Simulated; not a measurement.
# Sb3CuHf2, a composed functional: a self-consistent calculation at fixed positions

Program: an electronic-structure code (development build), plane waves with its own PAW datasets. The cell is strained, with displaced atoms. It was generated, and needn't be a real material.

## Input

Lengths are in Å, energies in eV and positions fractional. Keys for the starting density, mixing and convergence are left out.

```yaml
crystal:
  lattice:
    - [3.902259, 0.048316, 0.038934]
    - [0.048316, 3.835264, 0.110698]
    - [0.085329, 0.242609, 8.683374]
  atoms:
    - { symbol: Sb, position: [0.448528, 0.532258, 0.023729] }
    - { symbol: Cu, position: [0.903718, 0.000536, 0.00919], spin: 1.0 }
    - { symbol: Hf, position: [0.943228, 0.465738, 0.76937] }
    - { symbol: Hf, position: [0.44122, 0.998212, 0.27826] }
    - { symbol: Sb, position: [0.976237, 0.479188, 0.3576] }
    - { symbol: Sb, position: [0.519458, 0.974571, 0.608875] }
kpoints:
  mp_grid: { grid: [3, 3, 1], shift: [0, 0, 0] }
magnetization:
  spin_polarized: true
scf:
  occupations: { method: fermi_dirac }
hamiltonian:
  pseudopotentials: { kind: paw }
  xc:
    exchange: pbe
    correlation: pbe
    exx: { coeff: 0.312, omega: 0.3 }
basis:
  ecutwfc: 420
```

## Result

The hybrid ran on the mesh above. Its free energy and density were then corrected to a 5×5×2 mesh, by adding the change that a PBE run showed between the two meshes.

- Free energy: -57538.4368 eV per cell, -9589.7395 eV per atom (its zero depends on the PAW datasets)
- Valence electrons: 116
- k-points at the start of the run: 5
- Spin: collinear, with every site's spin moment under 0.01 μB

Electrons near each atom are the smooth valence density's integral over a sphere (radii in Å: Sb 1.40, Cu 1.40, Hf 1.40). The spheres may overlap, only waves up to 11 Å⁻¹ are summed, and the values aren't ionic charges.

| Atom | Electrons |
|---|---|
| Sb 1 | 13.36 |
| Cu 2 | 18.69 |
| Hf 3 | 23.81 |
| Hf 4 | 24.09 |
| Sb 5 | 13.35 |
| Sb 6 | 13.22 |

Long-wave Fourier components of the smooth valence density, as its integral over the cell times exp(-iG·r), in electrons:

| h k l | d, Å | Re | Im |
|---|---|---|---|
| 0 0 1 | 8.672 | 11.2 | -4.98 |
| 0 0 2 | 4.336 | -12.8 | 7.09 |
| 1 0 0 | 3.901 | 2.96 | 8.40 |
| 0 1 0 | 3.830 | 6.14 | -1.61 |
| 1 0 1 | 3.583 | -2.84 | 27.8 |
| 0 1 1 | 3.579 | 1.14 | -21.7 |
| 1 0 -1 | 3.533 | 23.2 | -15.9 |
| 0 1 -1 | 3.433 | -3.60 | 23.3 |
| 0 1 2 | 2.954 | 13.8 | -8.68 |
| 1 0 2 | 2.927 | 0.47 | 21.7 |
| 0 0 3 | 2.890 | 36.3 | -3.57 |
| 1 0 -2 | 2.873 | -0.81 | -10.6 |
| 0 1 -2 | 2.793 | 6.19 | 18.8 |
| 1 1 0 | 2.767 | -25.3 | -8.56 |

This state isn't known to be the ground state.
